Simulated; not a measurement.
# Co3Tb3Sn3, PBE: a self-consistent calculation at fixed positions

Program: an electronic-structure code (development build), plane waves with its own PAW datasets. The cell is a known structure type with other elements put in, then strained and with its atoms displaced. It was generated, and needn't be a real material.

## Input

Lengths are in Å, energies in eV and positions fractional. Keys for the starting density, mixing and convergence are left out.

```yaml
crystal:
  lattice:
    - [7.149047, -0.145597, 0.172093]
    - [-3.700614, 6.609017, -0.311975]
    - [0.092009, -0.139478, 3.943055]
  atoms:
    - { symbol: Co, position: [0.333368, 0.671679, 0.01733] }
    - { symbol: Co, position: [0.663028, 0.338521, 0.004992] }
    - { symbol: Tb, position: [0.598343, 0.997951, 0.479795] }
    - { symbol: Tb, position: [0.401275, 0.395825, 0.5118] }
    - { symbol: Tb, position: [0.011909, 0.610475, 0.482827] }
    - { symbol: Co, position: [0.011703, 0.023214, 0.495025] }
    - { symbol: Sn, position: [0.269497, 0.991162, 0.987637] }
    - { symbol: Sn, position: [0.734574, 0.724212, 0.019219] }
    - { symbol: Sn, position: [0.992814, 0.262931, 0.985126] }
kpoints:
  mp_grid: { grid: [3, 3, 5], shift: [0.0, 0.0, 0.5] }
magnetization:
  spin_polarized: false
scf:
  occupations: { method: fermi_dirac }
  lower_state_search: "off"
hamiltonian:
  pseudopotentials: { kind: paw }
  xc: pbe
basis:
  ecutwfc: 420
```

## Result

- Free energy: -63270.5815 eV per cell, -7030.0646 eV per atom (its zero depends on the PAW datasets)
- Energy extrapolated to zero smearing: -63269.3539 eV per cell
- Valence electrons: 150
- k-points at the start of the run: 23
- Spin: not polarised

Electrons near each atom are the smooth valence density's integral over a sphere (radii in Å: Co 1.39, Tb 1.40, Sn 1.40). The spheres may overlap, only waves up to 11 Å⁻¹ are summed, and the values aren't ionic charges.

| Atom | Electrons |
|---|---|
| Co 1 | 16.59 |
| Co 2 | 16.58 |
| Tb 3 | 16.96 |
| Tb 4 | 16.95 |
| Tb 5 | 16.96 |
| Co 6 | 16.60 |
| Sn 7 | 12.41 |
| Sn 8 | 12.38 |
| Sn 9 | 12.40 |

Long-wave Fourier components of the smooth valence density, as the integral over the cell of the density times exp(-iG·r), in electrons:

| h k l | d, Å | Re | Im |
|---|---|---|---|
| 0 1 0 | 6.521 | -0.34 | -0.51 |
| 1 -1 0 | 6.363 | -1.62 | -0.64 |
| 1 0 0 | 6.167 | -1.39 | -2.03 |
| 0 0 1 | 3.933 | 2.44 | -4.18 |
| 1 -2 0 | 3.776 | 9.70 | 14.2 |
| 1 1 0 | 3.653 | 14.3 | 4.57 |
| 2 -1 0 | 3.570 | 12.2 | -3.70 |
| 0 1 -1 | 3.474 | -17.0 | 2.19 |
| 1 -1 1 | 3.462 | -11.6 | 0.82 |
| 1 0 1 | 3.326 | -9.87 | 2.83 |
| 1 0 -1 | 3.306 | -14.2 | 1.70 |
| 0 1 1 | 3.270 | -8.55 | 2.16 |
| 0 2 0 | 3.260 | 9.04 | -3.28 |
| 1 -1 -1 | 3.240 | -13.3 | -4.28 |

This state isn't known to be the ground state. Spin polarisation was switched off, and a magnetic state may lie much lower.
